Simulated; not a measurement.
# Mn2W2O8, a composed functional +U: a self-consistent calculation at fixed positions

Program: an electronic-structure code (development build), plane waves with its own PAW datasets. The cell is strained, with displaced atoms. It was generated, and needn't be a real material.

## Input

Lengths are in Å, energies in eV and positions fractional. Keys for the starting density, mixing and convergence are left out.

```yaml
crystal:
  lattice:
    - [4.95121, -0.07857, 0.047935]
    - [-0.093704, 5.873966, 0.075156]
    - [-0.052301, 0.066761, 5.144507]
  atoms:
    - { symbol: Mn, position: [0.495089, 0.685562, 0.248076] }
    - { symbol: Mn, position: [0.493701, 0.314746, 0.751646] }
    - { symbol: W, position: [0.998597, 0.175279, 0.249916] }
    - { symbol: W, position: [0.99503, 0.824143, 0.750377] }
    - { symbol: O, position: [0.199471, 0.099985, 0.948201] }
    - { symbol: O, position: [0.793984, 0.105391, 0.558802] }
    - { symbol: O, position: [0.789747, 0.899109, 0.056729] }
    - { symbol: O, position: [0.214908, 0.911105, 0.438485] }
    - { symbol: O, position: [0.253724, 0.381972, 0.394403] }
    - { symbol: O, position: [0.749811, 0.3803, 0.098456] }
    - { symbol: O, position: [0.753556, 0.625417, 0.602228] }
    - { symbol: O, position: [0.256101, 0.619478, 0.899771] }
kpoints:
  mp_grid: { grid: [4, 3, 4], shift: [0.5, 0.0, 0.5] }
magnetization:
  spin_polarized: false
scf:
  occupations: { method: fermi_dirac }
  lower_state_search: "off"
hamiltonian:
  pseudopotentials: { kind: paw }
  xc:
    exchange: { pbe: { weight: 1.0, kappa: 1.186, mu: 0.129 } }
    correlation: lyp
  hubbard:
    projectors: all-electron-ortho-atomic
    sites:
      - { species: Mn, l: d, u_eff: 3.33 }
      - { species: W, l: d, u_eff: 3.88 }
      - { species: O, l: p, u_eff: 1.66 }
basis:
  ecutwfc: 420
```

## Result

- Free energy: -32686.7346 eV per cell, -2723.8946 eV per atom (its zero depends on the PAW datasets)
- Energy extrapolated to zero smearing: -32686.6094 eV per cell
- Valence electrons: 106
- k-points at the start of the run: 24
- Spin: not polarised

Electrons near each atom are the smooth valence density's integral over a sphere (radii in Å: Mn 1.40, W 1.40, O 0.95). The spheres may overlap, only waves up to 11 Å⁻¹ are summed, and the values aren't ionic charges.

| Atom | Electrons |
|---|---|
| Mn 1 | 14.01 |
| Mn 2 | 13.97 |
| W 3 | 13.00 |
| W 4 | 12.89 |
| O 5 | 5.78 |
| O 6 | 5.76 |
| O 7 | 5.76 |
| O 8 | 5.73 |
| O 9 | 5.69 |
| O 10 | 5.67 |
| O 11 | 5.72 |
| O 12 | 5.65 |

Eigenvalues of the Hubbard occupation matrices (for one spin):

- Mn 1 3d: 0.11 0.13 0.50 0.98 0.98
- Mn 2 3d: 0.10 0.11 0.53 0.98 0.98
- W 3 5d: 0.32 0.33 0.35 0.38 0.39
- W 4 5d: 0.32 0.32 0.36 0.38 0.39
- O 5 2p: 0.81 0.83 0.86
- O 6 2p: 0.81 0.82 0.86
- O 7 2p: 0.80 0.83 0.86
- O 8 2p: 0.80 0.82 0.87
- O 9 2p: 0.80 0.83 0.83
- O 10 2p: 0.81 0.82 0.83
- O 11 2p: 0.80 0.81 0.82
- O 12 2p: 0.80 0.83 0.84

Long-wave Fourier components of the smooth valence density, as its integral over the cell times exp(-iG·r), in electrons:

| h k l | d, Å | Re | Im |
|---|---|---|---|
| 0 1 0 | 5.870 | 1.56 | -0.26 |
| 0 0 1 | 5.144 | 0.66 | -0.31 |
| 1 0 0 | 4.950 | 0.80 | -0.49 |
| 0 1 1 | 3.919 | 1.04 | 0.03 |
| 1 -1 0 | 3.845 | 21.9 | 0.78 |
| 0 1 -1 | 3.820 | -1.82 | 0.44 |
| 1 1 0 | 3.726 | 20.6 | -0.04 |
| 1 0 1 | 3.567 | -0.71 | 0.22 |
| 1 0 -1 | 3.566 | 0.62 | -0.09 |
| 1 -1 -1 | 3.105 | -30.8 | -0.50 |
| 1 -1 1 | 3.055 | 30.4 | 1.17 |
| 1 1 1 | 3.042 | -30.0 | -0.68 |
| 1 1 -1 | 2.994 | 31.6 | 0.72 |
| 0 2 0 | 2.935 | -15.6 | -0.33 |

A later search on this cell and these settings reached a state 1.0 meV per atom lower, so the state above isn't the ground state.
